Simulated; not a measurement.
# CoCeGe3, a composed functional: a self-consistent calculation at fixed positions

Program: an electronic-structure code (development build), plane waves with its own PAW datasets. The cell is strained, with displaced atoms. It was generated, and needn't be a real material.

## Input

Lengths are in Å, energies in eV and positions fractional. Keys for the starting density, mixing and convergence are left out.

```yaml
crystal:
  lattice:
    - [0.01579, 4.389066, 0.014976]
    - [4.154458, 0.01579, -0.091122]
    - [2.188814, 2.185386, -4.881663]
  atoms:
    - { symbol: Co, position: [0.069482, 0.027468, 0.008911] }
    - { symbol: Ce, position: [0.384048, 0.36443, 0.345561] }
    - { symbol: Ge, position: [0.805121, 0.841209, 0.469658] }
    - { symbol: Ge, position: [0.615107, 0.063127, 0.813228] }
    - { symbol: Ge, position: [0.065139, 0.604603, 0.806426] }
kpoints:
  mp_grid: { grid: [3, 3, 2], shift: [0, 0, 0] }
magnetization:
  spin_polarized: false
scf:
  occupations: { method: gaussian, width: 0.0177 }
hamiltonian:
  pseudopotentials: { kind: paw }
  xc:
    exchange: pbe
    correlation: pbe
    exx: { coeff: 0.184, omega: 0.278 }
basis:
  ecutwfc: 420
```

## Result

The hybrid ran on the mesh above. Its free energy and density were then corrected to a 5×5×4 mesh, by adding the change that a PBE run showed between the two meshes.

- Free energy: -24590.6704 eV per cell, -4918.1341 eV per atom (its zero depends on the PAW datasets)
- Valence electrons: 71
- k-points at the start of the run: 10
- Spin: not polarised

Electrons near each atom are the smooth valence density's integral over a sphere (radii in Å: Co 1.39, Ce 1.40, Ge 1.40). The spheres may overlap, only waves up to 11 Å⁻¹ are summed, and the values aren't ionic charges.

| Atom | Electrons |
|---|---|
| Co 1 | 17.22 |
| Ce 2 | 9.34 |
| Ge 3 | 13.29 |
| Ge 4 | 13.22 |
| Ge 5 | 13.23 |

Long-wave Fourier components of the smooth valence density, as its integral over the cell times exp(-iG·r), in electrons:

| h k l | d, Å | Re | Im |
|---|---|---|---|
| 0 0 1 | 4.840 | 7.59 | 12.4 |
| 1 0 0 | 4.008 | 13.6 | 2.83 |
| 1 0 1 | 3.986 | 7.81 | -7.99 |
| 0 1 1 | 3.877 | 6.66 | -5.29 |
| 0 1 0 | 3.757 | 17.0 | 4.43 |
| 1 1 1 | 3.027 | 1.69 | -18.9 |
| 1 -1 0 | 3.005 | 7.57 | -0.97 |
| 1 0 -1 | 2.609 | 11.9 | -13.2 |
| 0 1 2 | 2.603 | 14.6 | 3.84 |
| 1 1 2 | 2.598 | -6.73 | -21.4 |
| 1 -1 -1 | 2.595 | -4.59 | 16.3 |
| 1 0 2 | 2.591 | 9.12 | 0.36 |
| 1 1 0 | 2.537 | -3.95 | 18.9 |
| 1 -1 1 | 2.512 | -5.76 | -24.4 |

This state isn't known to be the ground state.
